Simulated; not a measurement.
# Cu2S2, PBE: a self-consistent calculation at fixed positions

Program: an electronic-structure code (development build), plane waves with its own PAW datasets. The cell is a known structure type with other elements put in, at an estimated volume. It was generated, and needn't be a real material.

## Input

Lengths are in Å, energies in eV and positions fractional. Keys for the starting density, mixing and convergence are left out.

```yaml
crystal:
  lattice:
    - [3.75535338, 0.0, 0.0]
    - [0.0, 3.75535338, 0.0]
    - [0.0, 0.0, 5.14494171]
  atoms:
    - { symbol: Cu, position: [0.0, 0.0, 0.0], spin: 1, spin_axis: [1.0, 0.0, 0.0] }
    - { symbol: Cu, position: [0.5, 0.5, 0.0], spin: 1, spin_axis: [1.0, 0.0, 0.0] }
    - { symbol: S, position: [0.0, 0.5, 0.2602] }
    - { symbol: S, position: [0.5, 0.0, 0.7398] }
kpoints:
  mp_grid: { grid: [5, 5, 4], shift: [0.5, 0.5, 0.5] }
magnetization:
  noncollinear: true
  spin_orbit: false
  spin_spiral: { q: [-0.146, -0.304, 0.352] }
scf:
  occupations: { method: fermi_dirac }
hamiltonian:
  pseudopotentials: { kind: paw }
  xc: pbe
basis:
  ecutwfc: 420
```

## Result

- Free energy: -15054.7388 eV per cell, -3763.6847 eV per atom (its zero depends on the PAW datasets)
- Energy extrapolated to zero smearing: -15054.6779 eV per cell
- Valence electrons: 50
- k-points at the start of the run: 50
- Spin: spinor wavefunctions, with every site's spin moment under 0.01 μB

Electrons near each atom are the smooth valence density's integral over a sphere (radii in Å: Cu 1.40, S 1.32). The spheres may overlap, only waves up to 11 Å⁻¹ are summed, and the values aren't ionic charges.

| Atom | Electrons |
|---|---|
| Cu 1 | 18.89 |
| Cu 2 | 18.89 |
| S 3 | 5.32 |
| S 4 | 5.32 |

Long-wave Fourier components of the smooth valence density, as the integral over the cell of the density times exp(-iG·r), in electrons:

| h k l | d, Å | Re | Im |
|---|---|---|---|
| 0 0 1 | 5.145 | 33.6 | 0.00 |
| 0 1 1 | 3.033 | 0.00 | 5.24 |
| 0 1 -1 | 3.033 | 0.00 | -5.23 |
| 1 0 1 | 3.033 | 0.00 | -5.23 |
| 1 0 -1 | 3.033 | 0.00 | 5.23 |
| 1 1 0 | 2.655 | 23.3 | 0.00 |
| 1 -1 0 | 2.655 | 23.3 | 0.00 |
| 0 0 2 | 2.572 | 23.2 | 0.00 |
| 1 1 1 | 2.360 | 25.7 | 0.00 |
| 1 1 -1 | 2.360 | 25.7 | 0.00 |
| 1 -1 1 | 2.360 | 25.7 | 0.00 |
| 1 -1 -1 | 2.360 | 25.7 | 0.00 |
| 0 1 2 | 2.122 | 0.00 | -0.15 |
| 0 1 -2 | 2.122 | 0.00 | 0.14 |

This state isn't known to be the ground state.
